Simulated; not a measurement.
# Eu2Se8KP2, PBE: a self-consistent calculation at fixed positions

Program: an electronic-structure code (development build), plane waves with its own PAW datasets. The cell is a crystal's, with a point defect. It was generated, and needn't be a real material.

## Input

Lengths are in Å, energies in eV and positions fractional. Keys for the starting density, mixing and convergence are left out.

```yaml
crystal:
  lattice:
    - [6.775794, -0.015154, -0.126309]
    - [-0.015387, 6.962477, 0.168952]
    - [-2.876527, 0.215481, 8.84007]
  atoms:
    - { symbol: Eu, position: [0.705133, 0.231027, 0.534544] }
    - { symbol: Eu, position: [0.250607, 0.709414, 0.487663] }
    - { symbol: Se, position: [0.114542, 0.272158, 0.857973] }
    - { symbol: Se, position: [0.873147, 0.733651, 0.133373] }
    - { symbol: Se, position: [0.122208, 0.2496, 0.440936] }
    - { symbol: Se, position: [0.855148, 0.745151, 0.540271] }
    - { symbol: Se, position: [0.480671, 0.021269, 0.273703] }
    - { symbol: Se, position: [0.49691, 0.523965, 0.717475] }
    - { symbol: Se, position: [0.456971, 0.991001, 0.745889] }
    - { symbol: Se, position: [0.508461, 0.502245, 0.266582] }
    - { symbol: K, position: [0.738824, 0.264316, 0.071016] }
    - { symbol: P, position: [0.311466, 0.241071, 0.689007] }
    - { symbol: P, position: [0.684199, 0.752101, 0.286313] }
kpoints:
  mp_grid: { grid: [3, 3, 2], shift: [0.5, 0.5, 0.5] }
magnetization:
  spin_polarized: false
scf:
  occupations: { method: fermi_dirac }
  lower_state_search: "off"
hamiltonian:
  pseudopotentials: { kind: paw }
  xc: pbe
basis:
  ecutwfc: 420
```

## Result

- Free energy: -64330.8189 eV per cell, -4948.5245 eV per atom (its zero depends on the PAW datasets)
- Energy extrapolated to zero smearing: -64329.9290 eV per cell
- Valence electrons: 181
- k-points at the start of the run: 9
- Spin: not polarised

Electrons near each atom are the smooth valence density's integral over a sphere (radii in Å: Eu 1.40, Se 1.40, K 1.40, P 1.39). The spheres may overlap, only waves up to 11 Å⁻¹ are summed, and the values aren't ionic charges.

| Atom | Electrons |
|---|---|
| Eu 1 | 14.63 |
| Eu 2 | 14.75 |
| Se 3 | 14.91 |
| Se 4 | 15.02 |
| Se 5 | 15.07 |
| Se 6 | 15.08 |
| Se 7 | 15.04 |
| Se 8 | 15.17 |
| Se 9 | 15.34 |
| Se 10 | 15.24 |
| K 11 | 7.81 |
| P 12 | 5.23 |
| P 13 | 5.11 |

Long-wave Fourier components of the smooth valence density, as its integral over the cell times exp(-iG·r), in electrons:

| h k l | d, Å | Re | Im |
|---|---|---|---|
| 0 0 1 | 8.777 | -42.3 | -2.81 |
| 0 1 0 | 6.956 | -6.39 | -6.68 |
| 1 0 0 | 6.404 | -24.6 | 3.89 |
| 1 0 -1 | 6.235 | -11.1 | 8.07 |
| 0 1 1 | 5.584 | 17.2 | -4.91 |
| 0 1 -1 | 5.329 | -14.3 | -6.92 |
| 1 1 0 | 4.738 | -15.2 | -1.07 |
| 1 -1 -1 | 4.698 | 18.4 | -1.29 |
| 1 -1 0 | 4.686 | 10.2 | -2.51 |
| 1 1 -1 | 4.590 | -21.9 | -5.87 |
| 1 0 1 | 4.517 | 21.3 | 6.23 |
| 0 0 2 | 4.389 | -10.6 | -6.11 |
| 1 0 -2 | 4.343 | 21.2 | 5.39 |
| 1 1 1 | 3.846 | -1.48 | -6.02 |

This state isn't known to be the ground state.
